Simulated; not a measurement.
# Cr2F6, PBEsol: a self-consistent calculation at fixed positions

Program: an electronic-structure code (development build), plane waves with its own PAW datasets. The cell is strained, with displaced atoms. It was generated, and needn't be a real material.

## Input

Lengths are in Å, energies in eV and positions fractional. Keys for the starting density, mixing and convergence are left out.

```yaml
crystal:
  lattice:
    - [2.587277, 4.264749, -0.004054]
    - [-2.6303, 4.289589, 0.012511]
    - [-0.000293, -2.847133, 4.437217]
  atoms:
    - { symbol: Cr, position: [0.957276, 0.077556, 0.006297] }
    - { symbol: Cr, position: [0.486648, 0.507914, 0.517893] }
    - { symbol: F, position: [0.905547, 0.572024, 0.759814] }
    - { symbol: F, position: [0.299451, 0.870229, 0.766864] }
    - { symbol: F, position: [0.621691, 0.2747, 0.79529] }
    - { symbol: F, position: [0.15268, 0.399916, 0.290135] }
    - { symbol: F, position: [0.762023, 0.171379, 0.291703] }
    - { symbol: F, position: [0.411744, 0.757104, 0.284183] }
kpoints:
  mp_grid: { grid: [4, 4, 4], shift: [0.5, 0.0, 0.5] }
magnetization:
  spin_polarized: false
scf:
  occupations: { method: fermi_dirac }
  lower_state_search: "off"
hamiltonian:
  pseudopotentials: { kind: paw }
  xc: pbesol
basis:
  ecutwfc: 420
```

## Result

- Free energy: -11500.0403 eV per cell, -1437.5050 eV per atom (its zero depends on the PAW datasets)
- Energy extrapolated to zero smearing: -11499.8582 eV per cell
- Valence electrons: 70
- k-points at the start of the run: 32
- Spin: not polarised

Electrons near each atom are the smooth valence density's integral over a sphere (radii in Å: Cr 1.40, F 0.96). The spheres may overlap, only waves up to 11 Å⁻¹ are summed, and the values aren't ionic charges.

| Atom | Electrons |
|---|---|
| Cr 1 | 14.11 |
| Cr 2 | 14.83 |
| F 3 | 6.65 |
| F 4 | 6.70 |
| F 5 | 6.79 |
| F 6 | 6.78 |
| F 7 | 6.71 |
| F 8 | 6.65 |

Long-wave Fourier components of the smooth valence density, as its integral over the cell times exp(-iG·r), in electrons:

| h k l | d, Å | Re | Im |
|---|---|---|---|
| 0 0 1 | 4.440 | -1.65 | 1.04 |
| 0 1 0 | 4.249 | -5.35 | -6.25 |
| 1 0 0 | 4.202 | -2.82 | 1.69 |
| 1 1 -1 | 4.070 | -1.15 | -1.74 |
| 0 1 -1 | 3.702 | 23.7 | -3.36 |
| 1 0 -1 | 3.699 | 22.6 | 5.95 |
| 1 1 0 | 3.602 | 24.4 | -5.22 |
| 0 1 1 | 2.680 | 12.7 | -6.24 |
| 1 0 1 | 2.657 | 12.8 | 2.91 |
| 1 1 -2 | 2.625 | 14.2 | 1.13 |
| 1 -1 0 | 2.609 | -2.43 | 8.20 |
| 1 2 -1 | 2.512 | 5.46 | -4.86 |
| 2 1 -1 | 2.492 | 0.78 | 5.54 |
| 1 0 -2 | 2.288 | 1.82 | 2.62 |

This state isn't known to be the ground state.
